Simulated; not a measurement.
# Er2S4Rb2, PBE: a self-consistent calculation at fixed positions

Program: an electronic-structure code (development build), plane waves with its own PAW datasets. The cell is strained, with displaced atoms. It was generated, and needn't be a real material.

## Input

Lengths are in Å, energies in eV and positions fractional. Keys for the starting density, mixing and convergence are left out.

```yaml
crystal:
  lattice:
    - [6.179341, 3.562544, -0.028624]
    - [-2.006109, 3.469582, 0.001186]
    - [2.031642, 1.173858, 7.476219]
  atoms:
    - { symbol: Er, position: [0.994313, 0.484801, 0.499584] }
    - { symbol: Er, position: [0.504198, 0.001597, 0.500707] }
    - { symbol: S, position: [0.271338, 0.497749, 0.700116] }
    - { symbol: S, position: [0.770917, 0.006537, 0.691921] }
    - { symbol: S, position: [0.232265, 0.003466, 0.308663] }
    - { symbol: S, position: [0.71997, 0.504681, 0.306966] }
    - { symbol: Rb, position: [0.993796, 0.97835, 0.002531] }
    - { symbol: Rb, position: [0.49731, 0.50056, 0.992574] }
kpoints:
  mp_grid: { grid: [3, 5, 3], shift: [0.5, 0.0, 0.0] }
magnetization:
  spin_polarized: false
scf:
  occupations: { method: fermi_dirac }
  lower_state_search: "off"
hamiltonian:
  pseudopotentials: { kind: paw }
  xc: pbe
basis:
  ecutwfc: 420
```

## Result

- Free energy: -34328.1935 eV per cell, -4291.0242 eV per atom (its zero depends on the PAW datasets)
- Energy extrapolated to zero smearing: -34327.6188 eV per cell
- Valence electrons: 86
- k-points at the start of the run: 23
- Spin: not polarised

Electrons near each atom are the smooth valence density's integral over a sphere (radii in Å: Er 1.40, S 1.32, Rb 1.40). The spheres may overlap, only waves up to 11 Å⁻¹ are summed, and the values aren't ionic charges.

| Atom | Electrons |
|---|---|
| Er 1 | 19.93 |
| Er 2 | 19.95 |
| S 3 | 5.33 |
| S 4 | 5.38 |
| S 5 | 5.34 |
| S 6 | 5.37 |
| Rb 7 | 7.49 |
| Rb 8 | 7.50 |

Long-wave Fourier components of the smooth valence density, as its integral over the cell times exp(-iG·r), in electrons:

| h k l | d, Å | Re | Im |
|---|---|---|---|
| 0 0 1 | 7.486 | -32.4 | 0.36 |
| 1 0 0 | 6.814 | -0.44 | 1.32 |
| 1 0 1 | 5.998 | 0.17 | -1.46 |
| 1 0 -1 | 4.429 | 0.04 | -0.91 |
| 0 1 0 | 4.008 | 0.02 | -1.20 |
| 1 0 2 | 3.787 | 0.68 | 0.72 |
| 0 0 2 | 3.743 | 32.0 | 0.54 |
| 0 1 1 | 3.534 | -0.10 | 2.20 |
| 0 1 -1 | 3.532 | -0.53 | 2.69 |
| 2 0 1 | 3.518 | -20.7 | 0.43 |
| 1 -1 0 | 3.457 | -19.6 | 0.89 |
| 1 1 0 | 3.453 | -19.7 | -0.58 |
| 2 0 0 | 3.407 | 28.3 | 0.62 |
| 1 -1 1 | 3.334 | 27.9 | -1.63 |

This state isn't known to be the ground state.
